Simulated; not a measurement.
# Se2CeCs, r2SCAN with spin-orbit coupling: a self-consistent calculation at fixed positions

Program: an electronic-structure code (development build), plane waves with its own PAW datasets. The cell is a known structure type with other elements put in, then strained and with its atoms displaced. It was generated, and needn't be a real material.

## Input

Lengths are in Å, energies in eV and positions fractional. Keys for the starting density, mixing and convergence are left out.

```yaml
crystal:
  lattice:
    - [2.17373, 3.764893, 0.00022]
    - [-2.173725, 3.76489, -5.5e-05]
    - [-2.173234, 1.25513, 7.812369]
  atoms:
    - { symbol: Se, position: [0.172052, 0.595367, 0.690189] }
    - { symbol: Se, position: [0.783897, 0.422761, 0.277541] }
    - { symbol: Ce, position: [0.538379, 0.013031, 0.510974], spin: 1, spin_axis: [-0.26485, 0.15296, 0.95208] }
    - { symbol: Cs, position: [0.970124, 0.01509, 0.003563] }
kpoints:
  mp_grid: { grid: [5, 5, 3], shift: [0.0, 0.0, 0.5] }
magnetization:
  noncollinear: true
  spin_orbit: true
scf:
  occupations: { method: fermi_dirac }
hamiltonian:
  pseudopotentials: { kind: paw_fr }
  xc: r2scan
basis:
  ecutwfc: 500
```

## Result

- Free energy: -23204.9765 eV per cell, -5801.2441 eV per atom (its zero depends on the PAW datasets)
- Energy extrapolated to zero smearing: -23204.9687 eV per cell
- Valence electrons: 53
- k-points at the start of the run: 75
- Spin: spinor wavefunctions
- Total spin moment of the cell: about (-0.3, 0.1, 0.9) μB

Electrons near each atom are the smooth valence density's integral over a sphere (radii in Å: Se 1.40, Ce 1.40, Cs 1.40). The spheres may overlap, only waves up to 11 Å⁻¹ are summed, and the values aren't ionic charges. The spin moments are the program's own, under a smooth weight round each atom that overlaps its neighbours', so an atom can show some of a neighbour's spin and they needn't add up to the total.

| Atom | Electrons | Spin moment (x, y, z), μB |
|---|---|---|
| Se 1 | 15.26 | 0.00, 0.00, -0.01 |
| Se 2 | 15.14 | 0.00, 0.00, -0.01 |
| Ce 3 | 9.35 | -0.24, 0.14, 0.87 |
| Cs 4 | 6.73 | 0.00, 0.00, 0.00 |

Long-wave Fourier components of the smooth valence density, as its integral over the cell times exp(-iG·r), in electrons:

| h k l | d, Å | Re | Im |
|---|---|---|---|
| 0 0 1 | 7.812 | -10.8 | -0.36 |
| 0 0 2 | 3.906 | -10.2 | -5.45 |
| 1 0 0 | 3.717 | 6.77 | 3.49 |
| 0 1 1 | 3.717 | -8.42 | 0.14 |
| 1 1 0 | 3.717 | 3.16 | 2.77 |
| 0 1 0 | 3.585 | -10.9 | 0.32 |
| 1 1 1 | 3.584 | -14.4 | -6.43 |
| 1 0 -1 | 3.584 | -14.5 | -1.12 |
| 1 0 1 | 3.168 | 25.9 | 3.44 |
| 1 1 -1 | 3.167 | 28.5 | -1.28 |
| 0 1 2 | 3.167 | 30.8 | 1.77 |
| 0 1 -1 | 2.936 | 13.9 | -2.64 |
| 1 1 2 | 2.935 | 6.15 | 4.32 |
| 1 0 -2 | 2.935 | 2.60 | 0.86 |

This state isn't known to be the ground state. An open f shell has many self-consistent states, and a run often ends in a higher one.
